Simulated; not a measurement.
# Co2N4C2, r2SCAN: a self-consistent calculation at fixed positions

Program: an electronic-structure code (development build), plane waves with its own PAW datasets. The cell matches entry 4307548 of the Crystallography Open Database, at 0.995 times its volume per atom.

## Input

Lengths are in Å, energies in eV and positions fractional. Keys for the starting density, mixing and convergence are left out.

```yaml
crystal:
  lattice:
    - [3.20698006, 0.0, 0.0]
    - [-1.60349003, 2.77732319, 0.0]
    - [0.0, 0.0, 9.37279825]
  atoms:
    - { symbol: Co, position: [0.0, 0.0, 0.5] }
    - { symbol: Co, position: [0.0, 0.0, 0.0] }
    - { symbol: "N", position: [0.6667, 0.3333, 0.3805] }
    - { symbol: "N", position: [0.3334, 0.6667, 0.8805] }
    - { symbol: "N", position: [0.6667, 0.3333, 0.1195] }
    - { symbol: "N", position: [0.3333, 0.6666, 0.6195] }
    - { symbol: C, position: [0.6667, 0.3333, 0.25] }
    - { symbol: C, position: [0.3334, 0.6667, 0.75] }
kpoints:
  mp_grid: { grid: [6, 6, 2], shift: [0.0, 0.0, 0.5] }
magnetization:
  spin_polarized: false
scf:
  occupations: { method: fermi_dirac }
  lower_state_search: "off"
hamiltonian:
  pseudopotentials: { kind: paw }
  xc: r2scan
basis:
  ecutwfc: 500
```

## Result

- Free energy: -12303.0899 eV per cell, -1537.8862 eV per atom (its zero depends on the PAW datasets)
- Energy extrapolated to zero smearing: -12303.0148 eV per cell
- Valence electrons: 62
- k-points at the start of the run: 36
- Spin: not polarised

Electrons near each atom are the smooth valence density's integral over a sphere (radii in Å: Co 1.39, N 1.02, C 1.06). The spheres may overlap, only waves up to 11 Å⁻¹ are summed, and the values aren't ionic charges.

| Atom | Electrons |
|---|---|
| Co 1 | 16.48 |
| Co 2 | 16.48 |
| N 3 | 5.36 |
| N 4 | 5.36 |
| N 5 | 5.36 |
| N 6 | 5.36 |
| C 7 | 5.25 |
| C 8 | 5.25 |

Long-wave Fourier components of the smooth valence density, as the integral over the cell of the density times exp(-iG·r), in electrons:

| h k l | d, Å | Re | Im |
|---|---|---|---|
| 0 0 2 | 4.686 | 24.7 | 0.00 |
| 1 0 0 | 2.777 | 15.7 | 0.00 |
| 1 -1 0 | 2.777 | 15.7 | 0.00 |
| 0 1 0 | 2.777 | 15.7 | 0.00 |
| 1 0 1 | 2.663 | 10.4 | 0.00 |
| 1 0 -1 | 2.663 | -10.5 | 0.00 |
| 1 -1 1 | 2.663 | -10.4 | 0.00 |
| 1 -1 -1 | 2.663 | 10.4 | 0.00 |
| 0 1 1 | 2.663 | -10.4 | 0.00 |
| 0 1 -1 | 2.663 | 10.5 | 0.00 |
| 1 0 2 | 2.389 | 23.2 | 0.00 |
| 1 0 -2 | 2.389 | 23.2 | 0.00 |
| 1 -1 2 | 2.389 | 23.2 | 0.00 |
| 1 -1 -2 | 2.389 | 23.2 | 0.00 |

This state isn't known to be the ground state. Spin polarisation was switched off, and a magnetic state may lie much lower.
